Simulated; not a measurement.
# As2Ca2Sb2, a composed functional: a self-consistent calculation at fixed positions

Program: an electronic-structure code (development build), plane waves with its own PAW datasets. The cell is a known structure type with other elements put in, at an estimated volume. It was generated, and needn't be a real material.

## Input

Lengths are in Å, energies in eV and positions fractional. Keys for the starting density, mixing and convergence are left out.

```yaml
crystal:
  lattice:
    - [2.35395, 4.077157, 0.0]
    - [-2.35395, 4.077157, 0.0]
    - [0.0, 0.0, 7.961317]
  atoms:
    - { symbol: As, position: [0.3333, 0.3334, 0.25] }
    - { symbol: As, position: [0.6666, 0.6667, 0.75] }
    - { symbol: Ca, position: [0.0, 0.0, 0.0] }
    - { symbol: Ca, position: [0.0, 0.0, 0.5] }
    - { symbol: Sb, position: [0.3333, 0.3334, 0.75] }
    - { symbol: Sb, position: [0.6666, 0.6667, 0.25] }
kpoints:
  mp_grid: { grid: [5, 5, 3], shift: [0.0, 0.0, 0.5] }
magnetization:
  spin_polarized: false
scf:
  occupations: { method: fermi_dirac }
  lower_state_search: "off"
hamiltonian:
  pseudopotentials: { kind: paw }
  xc: { exchange: r2scan, correlation: pbe }
basis:
  ecutwfc: 500
```

## Result

- Free energy: -26371.6904 eV per cell, -4395.2817 eV per atom (its zero depends on the PAW datasets)
- Energy extrapolated to zero smearing: -26371.6479 eV per cell
- Valence electrons: 80
- k-points at the start of the run: 18
- Spin: not polarised

Electrons near each atom are the smooth valence density's integral over a sphere (radii in Å: As 1.40, Ca 1.40, Sb 1.40). The spheres may overlap, only waves up to 11 Å⁻¹ are summed, and the values aren't ionic charges.

| Atom | Electrons |
|---|---|
| As 1 | 14.08 |
| As 2 | 14.08 |
| Ca 3 | 8.36 |
| Ca 4 | 8.36 |
| Sb 5 | 13.18 |
| Sb 6 | 13.18 |

Long-wave Fourier components of the smooth valence density, as its integral over the cell times exp(-iG·r), in electrons:

| h k l | d, Å | Re | Im |
|---|---|---|---|
| 0 1 0 | 4.077 | -9.17 | 0.01 |
| 1 0 0 | 4.077 | -9.17 | -0.01 |
| 1 1 0 | 4.077 | -9.16 | 0.00 |
| 0 0 2 | 3.981 | -31.4 | 0.00 |
| 0 1 1 | 3.629 | -1.78 | 0.00 |
| 0 1 -1 | 3.629 | 1.78 | 0.00 |
| 1 0 1 | 3.629 | -1.78 | 0.00 |
| 1 0 -1 | 3.629 | 1.78 | 0.00 |
| 1 1 1 | 3.629 | 1.78 | 0.00 |
| 1 1 -1 | 3.629 | -1.78 | 0.00 |
| 0 1 2 | 2.848 | 28.7 | -0.01 |
| 0 1 -2 | 2.848 | 28.7 | -0.01 |
| 1 0 2 | 2.848 | 28.7 | 0.01 |
| 1 0 -2 | 2.848 | 28.7 | 0.01 |

This state isn't known to be the ground state.
